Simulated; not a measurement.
# N2Br2H8, a composed functional: a self-consistent calculation at fixed positions

Program: an electronic-structure code (development build), plane waves with its own PAW datasets. The cell is strained, with displaced atoms. It was generated, and needn't be a real material.

## Input

Lengths are in Å, energies in eV and positions fractional. Keys for the starting density, mixing and convergence are left out.

```yaml
crystal:
  lattice:
    - [5.901443, 6.2e-05, 0.000123]
    - [6.2e-05, 5.901813, -0.000631]
    - [8.8e-05, -0.000448, 4.19032]
  atoms:
    - { symbol: "N", position: [0.993962, 0.983928, 0.999556] }
    - { symbol: "N", position: [0.500919, 0.499627, 0.965323] }
    - { symbol: Br, position: [0.017129, 0.504814, 0.478035] }
    - { symbol: Br, position: [0.503113, 0.008159, 0.535495] }
    - { symbol: H, position: [0.000523, 0.152252, 0.177295] }
    - { symbol: H, position: [0.340904, 0.513317, 0.118972] }
    - { symbol: H, position: [0.019924, 0.84401, 0.174555] }
    - { symbol: H, position: [0.656976, 0.503888, 0.149663] }
    - { symbol: H, position: [0.493221, 0.360953, 0.853107] }
    - { symbol: H, position: [0.847934, 0.992373, 0.877018] }
    - { symbol: H, position: [0.48917, 0.629301, 0.890473] }
    - { symbol: H, position: [0.154708, 0.992259, 0.842884] }
kpoints:
  mp_grid: { grid: [3, 3, 4], shift: [0.0, 0.0, 0.0] }
magnetization:
  spin_polarized: false
scf:
  occupations: { method: tetrahedron }
  lower_state_search: "off"
hamiltonian:
  pseudopotentials: { kind: paw }
  xc: { exchange: rpbe, correlation: lyp }
basis:
  ecutwfc: 420
```

## Result

- Free energy: -6480.9233 eV per cell, -540.0769 eV per atom (its zero depends on the PAW datasets)
- Valence electrons: 32
- k-points at the start of the run: 19
- Spin: not polarised

Electrons near each atom are the smooth valence density's integral over a sphere (radii in Å: N 1.02, Br 1.40, H 0.66). The spheres may overlap, only waves up to 11 Å⁻¹ are summed, and the values aren't ionic charges.

| Atom | Electrons |
|---|---|
| N 1 | 5.33 |
| N 2 | 5.69 |
| Br 3 | 6.07 |
| Br 4 | 6.10 |
| H 5 | 0.64 |
| H 6 | 0.75 |
| H 7 | 0.79 |
| H 8 | 0.67 |
| H 9 | 1.09 |
| H 10 | 0.97 |
| H 11 | 1.39 |
| H 12 | 0.73 |

Long-wave Fourier components of the smooth valence density, as its integral over the cell times exp(-iG·r), in electrons:

| h k l | d, Å | Re | Im |
|---|---|---|---|
| 0 1 0 | 5.902 | -0.13 | 0.46 |
| 1 0 0 | 5.901 | -0.04 | -0.51 |
| 0 0 1 | 4.190 | 2.43 | 1.08 |
| 1 1 0 | 4.173 | 2.37 | 1.53 |
| 1 -1 0 | 4.173 | 2.18 | -0.10 |
| 0 1 -1 | 3.417 | -0.33 | -0.52 |
| 1 0 1 | 3.417 | -0.20 | -2.62 |
| 1 0 -1 | 3.417 | -0.23 | 3.41 |
| 0 1 1 | 3.416 | -0.07 | 1.70 |
| 1 -1 1 | 2.957 | 13.9 | 0.41 |
| 1 1 -1 | 2.957 | 13.9 | -0.50 |
| 1 1 1 | 2.957 | 13.7 | 0.44 |
| 1 -1 -1 | 2.957 | 13.6 | -0.74 |
| 0 2 0 | 2.951 | 13.9 | 0.19 |

This state isn't known to be the ground state.
